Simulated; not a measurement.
# Mg8Yb4, PBEsol: a self-consistent calculation at fixed positions

Program: an electronic-structure code (development build), plane waves with its own PAW datasets. The cell is strained, with displaced atoms. It was generated, and needn't be a real material.

## Input

Lengths are in Å, energies in eV and positions fractional. Keys for the starting density, mixing and convergence are left out.

```yaml
crystal:
  lattice:
    - [6.293241, -0.002309, 0.005742]
    - [-3.14862, 5.442651, -0.010434]
    - [0.009303, -0.01415, 9.946733]
  atoms:
    - { symbol: Mg, position: [0.838208, 0.734512, 0.274673] }
    - { symbol: Mg, position: [0.166909, 0.812293, 0.717137] }
    - { symbol: Mg, position: [0.309673, 0.187622, 0.234963] }
    - { symbol: Mg, position: [0.103135, 0.336482, 0.755748] }
    - { symbol: Mg, position: [0.845298, 0.175843, 0.273782] }
    - { symbol: Mg, position: [0.650516, 0.807836, 0.738093] }
    - { symbol: Yb, position: [0.257462, 0.615019, 0.056395] }
    - { symbol: Yb, position: [0.646013, 0.392678, 0.569713] }
    - { symbol: Yb, position: [0.372386, 0.682826, 0.454638] }
    - { symbol: Yb, position: [0.689887, 0.284224, 0.972297] }
    - { symbol: Mg, position: [0.978603, 0.012646, 0.979023] }
    - { symbol: Mg, position: [0.00103, 0.025183, 0.522152] }
kpoints:
  mp_grid: { grid: [4, 4, 2], shift: [0.5, 0.5, 0.5] }
magnetization:
  spin_polarized: false
scf:
  occupations: { method: gaussian, width: 0.141 }
  lower_state_search: "off"
hamiltonian:
  pseudopotentials: { kind: paw }
  xc: pbesol
basis:
  ecutwfc: 420
```

## Result

- Free energy: -70001.6752 eV per cell, -5833.4729 eV per atom (its zero depends on the PAW datasets)
- Energy extrapolated to zero smearing: -70001.6233 eV per cell
- Valence electrons: 176
- k-points at the start of the run: 16
- Spin: not polarised

Electrons near each atom are the smooth valence density's integral over a sphere (radii in Å: Mg 1.40, Yb 1.40). The spheres may overlap, only waves up to 11 Å⁻¹ are summed, and the values aren't ionic charges.

| Atom | Electrons |
|---|---|
| Mg 1 | 8.88 |
| Mg 2 | 8.90 |
| Mg 3 | 8.86 |
| Mg 4 | 8.94 |
| Mg 5 | 8.90 |
| Mg 6 | 8.94 |
| Yb 7 | 21.97 |
| Yb 8 | 21.98 |
| Yb 9 | 21.99 |
| Yb 10 | 21.99 |
| Mg 11 | 8.90 |
| Mg 12 | 8.95 |

Long-wave Fourier components of the smooth valence density, as its integral over the cell times exp(-iG·r), in electrons:

| h k l | d, Å | Re | Im |
|---|---|---|---|
| 0 0 1 | 9.947 | -3.02 | 1.92 |
| 1 -1 0 | 5.450 | -11.9 | 11.8 |
| 1 0 0 | 5.446 | -5.82 | 2.02 |
| 0 1 0 | 5.441 | -19.3 | -1.07 |
| 0 0 2 | 4.973 | 31.8 | -11.7 |
| 1 -1 1 | 4.785 | -11.7 | 2.21 |
| 0 1 -1 | 4.779 | -0.86 | -13.9 |
| 1 0 1 | 4.777 | 4.81 | -1.96 |
| 1 0 -1 | 4.777 | 24.0 | -1.91 |
| 1 -1 -1 | 4.773 | -28.3 | 7.30 |
| 0 1 1 | 4.768 | 6.20 | -17.9 |
| 1 -1 2 | 3.679 | -36.7 | 1.21 |
| 0 1 -2 | 3.676 | -20.4 | -16.2 |
| 1 0 2 | 3.673 | -26.7 | 3.06 |

This state isn't known to be the ground state.
